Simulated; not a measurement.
# Fe6N2, r2SCAN: a self-consistent calculation at fixed positions

Program: an electronic-structure code (development build), plane waves with its own PAW datasets. The cell is strained, with displaced atoms. It was generated, and needn't be a real material.

## Input

Lengths are in Å, energies in eV and positions fractional. Keys for the starting density, mixing and convergence are left out.

```yaml
crystal:
  lattice:
    - [4.604226, -0.049202, 0.019046]
    - [-2.344723, 4.047104, 0.013651]
    - [0.017745, 0.024932, 4.406636]
  atoms:
    - { symbol: Fe, position: [0.001079, 0.659787, 0.247959] }
    - { symbol: Fe, position: [0.333618, 0.32487, 0.250254] }
    - { symbol: Fe, position: [0.659368, 0.99183, 0.2409] }
    - { symbol: Fe, position: [0.321448, 0.99372, 0.754481] }
    - { symbol: Fe, position: [0.673608, 0.665884, 0.744895] }
    - { symbol: Fe, position: [0.993585, 0.31906, 0.746929] }
    - { symbol: "N", position: [0.322552, 0.668449, 0.50076] }
    - { symbol: "N", position: [0.66136, 0.321317, 0.004672] }
kpoints:
  mp_grid: { grid: [5, 5, 4], shift: [0.0, 0.0, 0.5] }
magnetization:
  spin_polarized: false
scf:
  occupations: { method: gaussian, width: 0.0288 }
  lower_state_search: "off"
hamiltonian:
  pseudopotentials: { kind: paw }
  xc: r2scan
basis:
  ecutwfc: 500
```

## Result

- Free energy: -27680.1196 eV per cell, -3460.0150 eV per atom (its zero depends on the PAW datasets)
- Energy extrapolated to zero smearing: -27680.1165 eV per cell
- Valence electrons: 106
- k-points at the start of the run: 50
- Spin: not polarised

Electrons near each atom are the smooth valence density's integral over a sphere (radii in Å: Fe 1.40, N 1.02). The spheres may overlap, only waves up to 11 Å⁻¹ are summed, and the values aren't ionic charges.

| Atom | Electrons |
|---|---|
| Fe 1 | 16.40 |
| Fe 2 | 16.27 |
| Fe 3 | 16.41 |
| Fe 4 | 16.32 |
| Fe 5 | 16.16 |
| Fe 6 | 16.32 |
| N 7 | 5.23 |
| N 8 | 5.27 |

Long-wave Fourier components of the smooth valence density, as its integral over the cell times exp(-iG·r), in electrons:

| h k l | d, Å | Re | Im |
|---|---|---|---|
| 0 0 1 | 4.406 | 0.61 | -0.09 |
| 1 -1 0 | 4.033 | -3.83 | -0.98 |
| 0 1 0 | 4.022 | -2.47 | -0.12 |
| 1 0 0 | 3.959 | -2.89 | -0.24 |
| 0 1 1 | 2.988 | 1.36 | -4.90 |
| 1 -1 1 | 2.977 | -0.67 | -4.10 |
| 1 -1 -1 | 2.973 | -0.79 | -6.74 |
| 1 0 1 | 2.964 | -1.23 | 7.27 |
| 0 1 -1 | 2.954 | 1.37 | -6.46 |
| 1 0 -1 | 2.926 | -0.13 | 3.85 |
| 1 -2 0 | 2.339 | -23.1 | 2.12 |
| 2 -1 0 | 2.302 | -24.0 | 0.61 |
| 1 1 0 | 2.296 | -23.1 | -1.35 |
| 0 0 2 | 2.203 | -50.0 | -1.86 |

This state isn't known to be the ground state.
